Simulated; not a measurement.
# Br2Se4Cs4, r2SCAN: a self-consistent calculation at fixed positions

Program: an electronic-structure code (development build), plane waves with its own PAW datasets. The cell is a known structure type with other elements put in, then strained and with its atoms displaced. It was generated, and needn't be a real material.

## Input

Lengths are in Å, energies in eV and positions fractional. Keys for the starting density, mixing and convergence are left out.

```yaml
crystal:
  lattice:
    - [-0.003049, -0.000785, 6.78144]
    - [7.719627, -0.003293, -0.003462]
    - [3.85823, 7.261786, -3.393292]
  atoms:
    - { symbol: Br, position: [0.249886, 0.994399, 0.001851] }
    - { symbol: Br, position: [0.756214, 0.997218, 0.013815] }
    - { symbol: Se, position: [0.900969, 0.26024, 0.825401] }
    - { symbol: Se, position: [0.105578, 0.730489, 0.189406] }
    - { symbol: Se, position: [0.606872, 0.070106, 0.196548] }
    - { symbol: Se, position: [0.405015, 0.912715, 0.816165] }
    - { symbol: Cs, position: [0.148989, 0.182864, 0.294904] }
    - { symbol: Cs, position: [0.853714, 0.801942, 0.701379] }
    - { symbol: Cs, position: [0.372997, 0.480344, 0.718856] }
    - { symbol: Cs, position: [0.648654, 0.529152, 0.283354] }
kpoints:
  mp_grid: { grid: [3, 3, 3], shift: [0.0, 0.0, 0.5] }
magnetization:
  spin_polarized: false
scf:
  occupations: { method: fermi_dirac }
  lower_state_search: "off"
hamiltonian:
  pseudopotentials: { kind: paw }
  xc: r2scan
basis:
  ecutwfc: 500
```

## Result

- Free energy: -50244.0398 eV per cell, -5024.4040 eV per atom (its zero depends on the PAW datasets)
- Energy extrapolated to zero smearing: -50243.9237 eV per cell
- Valence electrons: 114
- k-points at the start of the run: 14
- Spin: not polarised

Electrons near each atom are the smooth valence density's integral over a sphere (radii in Å: Br 1.40, Se 1.40, Cs 1.40). The spheres may overlap, only waves up to 11 Å⁻¹ are summed, and the values aren't ionic charges.

| Atom | Electrons |
|---|---|
| Br 1 | 6.22 |
| Br 2 | 6.24 |
| Se 3 | 15.02 |
| Se 4 | 15.01 |
| Se 5 | 15.02 |
| Se 6 | 15.00 |
| Cs 7 | 6.69 |
| Cs 8 | 6.69 |
| Cs 9 | 6.69 |
| Cs 10 | 6.69 |

Long-wave Fourier components of the smooth valence density, as its integral over the cell times exp(-iG·r), in electrons:

| h k l | d, Å | Re | Im |
|---|---|---|---|
| 0 0 1 | 7.263 | 28.2 | -1.60 |
| 0 1 0 | 6.819 | 26.3 | 2.30 |
| 0 1 1 | 6.814 | 24.8 | -1.74 |
| 1 0 -1 | 6.145 | 0.35 | 0.95 |
| 1 0 0 | 6.144 | -0.54 | 0.87 |
| 1 -1 -1 | 5.097 | -3.52 | 0.95 |
| 1 1 0 | 5.093 | 2.91 | -0.96 |
| 1 -1 0 | 4.173 | -26.3 | 2.40 |
| 1 -1 -2 | 4.171 | 26.2 | 1.63 |
| 1 1 -1 | 4.171 | -24.1 | -2.66 |
| 1 1 1 | 4.168 | 28.6 | -0.83 |
| 0 1 -1 | 4.104 | 11.6 | 0.89 |
| 0 1 2 | 4.100 | 14.3 | -1.53 |
| 1 0 -2 | 3.941 | 1.93 | -0.14 |

This state isn't known to be the ground state.
